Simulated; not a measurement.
# P2Cu2K4, a composed functional +U: a self-consistent calculation at fixed positions

Program: an electronic-structure code (development build), plane waves with its own PAW datasets. The cell is a known structure type with other elements put in, at an estimated volume. It was generated, and needn't be a real material.

## Input

Lengths are in Å, energies in eV and positions fractional. Keys for the starting density, mixing and convergence are left out.

```yaml
crystal:
  lattice:
    - [4.838968, 3.794051, 0.0]
    - [4.838968, -3.794051, 0.0]
    - [0.0, 0.0, -5.881913]
  atoms:
    - { symbol: P, position: [0.24794, 0.75206, 0.75] }
    - { symbol: P, position: [0.75206, 0.24794, 0.25] }
    - { symbol: Cu, position: [0.5, 0.5, 0.0] }
    - { symbol: Cu, position: [0.5, 0.5, 0.5] }
    - { symbol: K, position: [0.69043, 0.96835, 0.75] }
    - { symbol: K, position: [0.30957, 0.03165, 0.25] }
    - { symbol: K, position: [0.96835, 0.69043, 0.25] }
    - { symbol: K, position: [0.03165, 0.30957, 0.75] }
kpoints:
  mp_grid: { grid: [3, 3, 3], shift: [0.0, 0.0, 0.0] }
magnetization:
  spin_polarized: false
scf:
  occupations: { method: gaussian, width: 0.0449 }
  lower_state_search: "off"
hamiltonian:
  pseudopotentials: { kind: paw }
  xc: { exchange: { rpw86: 0.55, rpbe: 0.45 }, correlation: pbe }
  hubbard:
    projectors: all-electron-ortho-atomic
    sites: [{ species: P, l: p, u_eff: 6.28 }]
basis:
  ecutwfc: 420
```

## Result

- Free energy: -21009.3441 eV per cell, -2626.1680 eV per atom (its zero depends on the PAW datasets)
- Energy extrapolated to zero smearing: -21009.3441 eV per cell
- Valence electrons: 84
- k-points at the start of the run: 8
- Spin: not polarised

Electrons near each atom are the smooth valence density's integral over a sphere (radii in Å: P 1.39, Cu 1.40, K 1.40). The spheres may overlap, only waves up to 11 Å⁻¹ are summed, and the values aren't ionic charges.

| Atom | Electrons |
|---|---|
| P 1 | 4.56 |
| P 2 | 4.56 |
| Cu 3 | 18.33 |
| Cu 4 | 18.33 |
| K 5 | 7.84 |
| K 6 | 7.84 |
| K 7 | 7.84 |
| K 8 | 7.84 |

Eigenvalues of the Hubbard occupation matrices (for one spin):

- P 1 3p: 0.76 0.79 0.88
- P 2 3p: 0.76 0.79 0.88

Long-wave Fourier components of the smooth valence density, as its integral over the cell times exp(-iG·r), in electrons:

| h k l | d, Å | Re | Im |
|---|---|---|---|
| 0 1 0 | 5.971 | -25.9 | 0.00 |
| 1 0 0 | 5.971 | -25.9 | 0.00 |
| 1 1 0 | 4.839 | 26.7 | 0.00 |
| 0 1 1 | 4.190 | 2.74 | 0.00 |
| 0 1 -1 | 4.190 | -2.74 | 0.00 |
| 1 0 1 | 4.190 | -2.74 | 0.00 |
| 1 0 -1 | 4.190 | 2.74 | 0.00 |
| 1 -1 0 | 3.794 | 21.6 | 0.00 |
| 1 -1 1 | 3.188 | -20.8 | 0.00 |
| 1 -1 -1 | 3.188 | 20.8 | 0.00 |
| 0 2 0 | 2.986 | 27.4 | 0.00 |
| 2 0 0 | 2.986 | 27.4 | 0.00 |
| 2 1 0 | 2.969 | -41.7 | 0.00 |
| 1 2 0 | 2.969 | -41.7 | 0.00 |

This state isn't known to be the ground state.
